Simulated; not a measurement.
# Mn12Sn6, PBE: a self-consistent calculation at fixed positions

Program: an electronic-structure code (development build), plane waves with its own PAW datasets. The cell is a slab in vacuum. It was generated, and needn't be a real material.

## Input

Lengths are in Å, energies in eV and positions fractional. Keys for the starting density, mixing and convergence are left out.

```yaml
crystal:
  lattice:
    - [4.56148, 0.0, 0.0]
    - [0.057053, -5.710438, 0.0]
    - [0.0, 0.0, 19.113881]
  atoms:
    - { symbol: Mn, position: [0.217467, 0.034934, 0.098181] }
    - { symbol: Mn, position: [0.724948, 0.007046, 0.302929] }
    - { symbol: Mn, position: [0.185195, 0.024741, 0.508891] }
    - { symbol: Mn, position: [0.275072, 0.517064, 0.107565] }
    - { symbol: Mn, position: [0.733605, 0.49472, 0.312005] }
    - { symbol: Mn, position: [0.286577, 0.509582, 0.512997] }
    - { symbol: Sn, position: [0.783683, 0.243279, 0.172469] }
    - { symbol: Sn, position: [0.256061, 0.246729, 0.377948] }
    - { symbol: Sn, position: [0.737069, 0.255957, 0.578167] }
    - { symbol: Sn, position: [0.758393, 0.734603, 0.03817] }
    - { symbol: Sn, position: [0.275134, 0.711884, 0.242461] }
    - { symbol: Sn, position: [0.708618, 0.745835, 0.437363] }
    - { symbol: Mn, position: [0.728874, 0.80174, 0.177689] }
    - { symbol: Mn, position: [0.173836, 0.719299, 0.364251] }
    - { symbol: Mn, position: [0.751503, 0.740434, 0.589694] }
    - { symbol: Mn, position: [0.778493, 0.249476, 0.034059] }
    - { symbol: Mn, position: [0.257962, 0.309035, 0.245843] }
    - { symbol: Mn, position: [0.741462, 0.25472, 0.44694] }
kpoints:
  mp_grid: { grid: [4, 3, 1], shift: [0.0, 0.0, 0.0] }
magnetization:
  spin_polarized: false
scf:
  occupations: { method: fermi_dirac }
  lower_state_search: "off"
hamiltonian:
  pseudopotentials: { kind: paw }
  xc: pbe
basis:
  ecutwfc: 420
```

## Result

- Free energy: -82910.2709 eV per cell, -4606.1262 eV per atom (its zero depends on the PAW datasets)
- Energy extrapolated to zero smearing: -82909.3484 eV per cell
- Valence electrons: 264
- k-points at the start of the run: 7
- Spin: not polarised

Electrons near each atom are the smooth valence density's integral over a sphere (radii in Å: Mn 1.40, Sn 1.40). The spheres may overlap, only waves up to 11 Å⁻¹ are summed, and the values aren't ionic charges.

| Atom | Electrons |
|---|---|
| Mn 1 | 14.12 |
| Mn 2 | 14.22 |
| Mn 3 | 14.13 |
| Mn 4 | 14.13 |
| Mn 5 | 14.36 |
| Mn 6 | 14.12 |
| Sn 7 | 12.43 |
| Sn 8 | 12.44 |
| Sn 9 | 12.29 |
| Sn 10 | 12.21 |
| Sn 11 | 12.67 |
| Sn 12 | 12.34 |
| Mn 13 | 14.49 |
| Mn 14 | 14.59 |
| Mn 15 | 13.94 |
| Mn 16 | 14.09 |
| Mn 17 | 14.65 |
| Mn 18 | 14.52 |

Long-wave Fourier components of the smooth valence density, as its integral over the cell times exp(-iG·r), in electrons:

| h k l | d, Å | Re | Im |
|---|---|---|---|
| 0 0 1 | 19.114 | -45.6 | -121 |
| 0 0 2 | 9.557 | 28.5 | -27.1 |
| 0 0 3 | 6.371 | -12.8 | -7.09 |
| 0 1 0 | 5.710 | -8.66 | -4.26 |
| 0 1 1 | 5.471 | 3.62 | 4.78 |
| 0 1 -1 | 5.471 | 6.58 | -5.42 |
| 0 1 2 | 4.902 | 3.98 | -12.1 |
| 0 1 -2 | 4.902 | 2.46 | -3.91 |
| 0 0 4 | 4.779 | 4.70 | -37.6 |
| 1 0 0 | 4.561 | 1.72 | 23.4 |
| 1 0 1 | 4.437 | -3.94 | 1.62 |
| 1 0 -1 | 4.437 | 9.56 | -0.21 |
| 0 1 3 | 4.252 | -9.92 | 0.60 |
| 0 1 -3 | 4.252 | 0.08 | 9.57 |

This state isn't known to be the ground state.
